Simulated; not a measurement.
# Te4Mn4S, r2SCAN with spin-orbit coupling: a self-consistent calculation at fixed positions

Program: an electronic-structure code (development build), plane waves with its own PAW datasets. The cell is a crystal's, with a point defect. It was generated, and needn't be a real material.

## Input

Lengths are in Å, energies in eV and positions fractional. Keys for the starting density, mixing and convergence are left out.

```yaml
crystal:
  lattice:
    - [7.090353, 4.025265, 0.133241]
    - [-2.366332, 4.030254, -0.007603]
    - [2.465071, 4.074414, 6.845423]
  atoms:
    - { symbol: Te, position: [0.054173, 0.40569, 0.237288] }
    - { symbol: Te, position: [0.544539, 0.920474, 0.247866] }
    - { symbol: Te, position: [0.476849, 0.152918, 0.736489] }
    - { symbol: Te, position: [0.945574, 0.624636, 0.771715] }
    - { symbol: Mn, position: [0.992984, 0.021472, 0.014378] }
    - { symbol: Mn, position: [0.527667, 0.523046, 0.995487] }
    - { symbol: Mn, position: [0.26262, 0.253034, 0.478855] }
    - { symbol: Mn, position: [0.737185, 0.726673, 0.516046] }
    - { symbol: S, position: [0.732999, 0.084907, 0.821667] }
kpoints:
  mp_grid: { grid: [3, 4, 3], shift: [0.0, 0.5, 0.0] }
magnetization:
  noncollinear: true
  spin_orbit: true
scf:
  occupations: { method: fermi_dirac }
hamiltonian:
  pseudopotentials: { kind: paw_fr }
  xc: r2scan
total_charge: -1
basis:
  ecutwfc: 500
```

## Result

- Free energy: -44427.8081 eV per cell, -4936.4231 eV per atom (its zero depends on the PAW datasets)
- Energy extrapolated to zero smearing: -44427.5499 eV per cell
- Valence electrons: 131
- k-points at the start of the run: 18
- Spin: spinor wavefunctions, with every site's spin moment under 0.01 μB

Electrons near each atom are the smooth valence density's integral over a sphere (radii in Å: Te 1.40, Mn 1.40, S 1.32). The spheres may overlap, only waves up to 11 Å⁻¹ are summed, and the values aren't ionic charges.

| Atom | Electrons |
|---|---|
| Te 1 | 14.03 |
| Te 2 | 14.03 |
| Te 3 | 14.07 |
| Te 4 | 14.07 |
| Mn 5 | 13.81 |
| Mn 6 | 13.94 |
| Mn 7 | 13.81 |
| Mn 8 | 13.84 |
| S 9 | 5.28 |

Long-wave Fourier components of the smooth valence density, as its integral over the cell times exp(-iG·r), in electrons:

| h k l | d, Å | Re | Im |
|---|---|---|---|
| 1 0 1 | 7.088 | -5.29 | 3.09 |
| 1 0 0 | 6.886 | -3.44 | 9.94 |
| 0 0 1 | 6.780 | 4.38 | 3.06 |
| 0 1 0 | 4.422 | 0.29 | -4.43 |
| 0 1 1 | 4.414 | 0.26 | 0.19 |
| 1 -1 0 | 4.079 | 20.0 | -0.04 |
| 2 0 1 | 4.074 | 23.5 | -5.89 |
| 1 1 1 | 4.029 | 24.1 | 3.20 |
| 1 0 2 | 4.009 | 0.28 | -0.71 |
| 1 0 -1 | 3.899 | 13.8 | 6.60 |
| 2 0 2 | 3.544 | -35.7 | -5.44 |
| 1 -1 1 | 3.525 | 31.1 | 6.38 |
| 1 1 2 | 3.485 | 32.5 | -15.4 |
| 1 -1 -1 | 3.466 | -34.0 | 2.67 |

A later search on this cell and these settings reached a lower state, so the state above isn't the ground state.
